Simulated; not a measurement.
# Ga2F6, PBE: a self-consistent calculation at fixed positions

Program: an electronic-structure code (development build), plane waves with its own PAW datasets. The cell is strained, with displaced atoms. It was generated, and needn't be a real material.

## Input

Lengths are in Å, energies in eV and positions fractional. Keys for the starting density, mixing and convergence are left out.

```yaml
crystal:
  lattice:
    - [5.126664, 0.096215, 0.13942]
    - [-2.480007, 4.228686, -0.104107]
    - [-2.415109, 1.343177, 4.378692]
  atoms:
    - { symbol: Ga, position: [0.98951, 0.995093, 0.989231] }
    - { symbol: Ga, position: [0.503465, 0.490132, 0.495349] }
    - { symbol: F, position: [0.111063, 0.649529, 0.238731] }
    - { symbol: F, position: [0.369171, 0.246111, 0.256617] }
    - { symbol: F, position: [0.750294, 0.850506, 0.238742] }
    - { symbol: F, position: [0.866477, 0.325973, 0.783388] }
    - { symbol: F, position: [0.628216, 0.712195, 0.783446] }
    - { symbol: F, position: [0.223886, 0.139041, 0.757036] }
kpoints:
  mp_grid: { grid: [4, 5, 4], shift: [0.5, 0.5, 0.5] }
magnetization:
  spin_polarized: false
scf:
  occupations: { method: fermi_dirac, width: 0.1382 }
  lower_state_search: "off"
hamiltonian:
  pseudopotentials: { kind: paw }
  xc: pbe
basis:
  ecutwfc: 420
```

## Result

- Free energy: -12419.2935 eV per cell, -1552.4117 eV per atom (its zero depends on the PAW datasets)
- Energy extrapolated to zero smearing: -12419.2935 eV per cell
- Valence electrons: 68
- k-points at the start of the run: 40
- Spin: not polarised

Electrons near each atom are the smooth valence density's integral over a sphere (radii in Å: Ga 1.40, F 0.96). The spheres may overlap, only waves up to 11 Å⁻¹ are summed, and the values aren't ionic charges.

| Atom | Electrons |
|---|---|
| Ga 1 | 14.07 |
| Ga 2 | 12.65 |
| F 3 | 6.74 |
| F 4 | 6.78 |
| F 5 | 6.77 |
| F 6 | 6.79 |
| F 7 | 6.75 |
| F 8 | 6.80 |

Long-wave Fourier components of the smooth valence density, as its integral over the cell times exp(-iG·r), in electrons:

| h k l | d, Å | Re | Im |
|---|---|---|---|
| 0 0 1 | 4.454 | 3.58 | 0.14 |
| 1 0 0 | 4.288 | 1.47 | 1.54 |
| 0 1 0 | 4.091 | -0.14 | -0.71 |
| 1 -1 -1 | 4.044 | 3.53 | 0.67 |
| 1 -1 0 | 3.721 | 27.2 | -1.09 |
| 1 0 -1 | 3.650 | 24.7 | 1.07 |
| 0 1 1 | 3.572 | 26.1 | 2.30 |
| 1 0 1 | 2.727 | 13.1 | 3.14 |
| 0 1 -1 | 2.655 | 9.45 | 0.97 |
| 1 -1 -2 | 2.575 | 10.5 | -1.79 |
| 2 -1 -1 | 2.559 | 2.18 | -2.70 |
| 1 1 0 | 2.532 | 4.85 | -0.29 |
| 1 -2 -1 | 2.449 | 3.06 | -0.80 |
| 1 -1 1 | 2.330 | -2.88 | 3.04 |

This state isn't known to be the ground state.
